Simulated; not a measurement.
# SeRb2Cl6, r2SCAN: a self-consistent calculation at fixed positions

Program: an electronic-structure code (development build), plane waves with its own PAW datasets. The cell is a slab in vacuum. It was generated, and needn't be a real material.

## Input

Lengths are in Å, energies in eV and positions fractional. Keys for the starting density, mixing and convergence are left out.

```yaml
crystal:
  lattice:
    - [7.479025, 0.0, 0.0]
    - [-3.492682, 6.067587, 0.0]
    - [0.0, 0.0, 21.29691141]
  atoms:
    - { symbol: Se, position: [0.730225, 0.357348, 0.60088109] }
    - { symbol: Rb, position: [0.720012, 0.310517, 0.40070259] }
    - { symbol: Rb, position: [0.051269, 1.0e-05, 0.5424552] }
    - { symbol: Cl, position: [0.19881, 0.807002, 0.39911891] }
    - { symbol: Cl, position: [0.040669, 0.495441, 0.54341384] }
    - { symbol: Cl, position: [0.551223, 0.481615, 0.53691847] }
    - { symbol: Cl, position: [0.71507, 0.795973, 0.40028736] }
    - { symbol: Cl, position: [0.206597, 0.293608, 0.39936208] }
    - { symbol: Cl, position: [0.576038, 0.008837, 0.53557883] }
kpoints:
  mp_grid: { grid: [3, 3, 1], shift: [0.5, 0.5, 0.0] }
magnetization:
  spin_polarized: false
scf:
  occupations: { method: fermi_dirac }
  lower_state_search: "off"
hamiltonian:
  pseudopotentials: { kind: paw }
  xc: r2scan
efield:
  axis: 3
  dipole_correction: true
basis:
  ecutwfc: 500
```

## Result

- Free energy: -18541.2667 eV per cell, -2060.1407 eV per atom (its zero depends on the PAW datasets)
- Energy extrapolated to zero smearing: -18541.0702 eV per cell
- Valence electrons: 76
- k-points at the start of the run: 5
- Spin: not polarised

Electrons near each atom are the smooth valence density's integral over a sphere (radii in Å: Se 1.40, Rb 1.40, Cl 1.28). The spheres may overlap, only waves up to 11 Å⁻¹ are summed, and the values aren't ionic charges.

| Atom | Electrons |
|---|---|
| Se 1 | 14.73 |
| Rb 2 | 7.43 |
| Rb 3 | 7.43 |
| Cl 4 | 6.00 |
| Cl 5 | 6.09 |
| Cl 6 | 6.08 |
| Cl 7 | 6.02 |
| Cl 8 | 5.99 |
| Cl 9 | 6.10 |

Long-wave Fourier components of the smooth valence density, as the integral over the cell of the density times exp(-iG·r), in electrons:

| h k l | d, Å | Re | Im |
|---|---|---|---|
| 0 0 1 | 21.297 | -65.3 | -0.91 |
| 0 0 2 | 10.649 | 38.1 | -1.00 |
| 0 0 3 | 7.099 | -6.20 | 6.46 |
| 1 0 0 | 6.482 | 0.64 | 16.5 |
| 1 -1 0 | 6.251 | -9.22 | -12.3 |
| 1 0 1 | 6.201 | -8.40 | -14.2 |
| 1 0 -1 | 6.201 | 7.19 | -12.6 |
| 0 1 0 | 6.068 | -8.00 | -13.0 |
| 1 -1 1 | 5.998 | 12.6 | 4.37 |
| 1 -1 -1 | 5.998 | 1.96 | 15.5 |
| 0 1 1 | 5.835 | 12.5 | 5.80 |
| 0 1 -1 | 5.835 | -0.09 | 15.4 |
| 1 0 2 | 5.537 | 12.7 | 6.71 |
| 1 0 -2 | 5.537 | -11.7 | 4.60 |

This state isn't known to be the ground state.
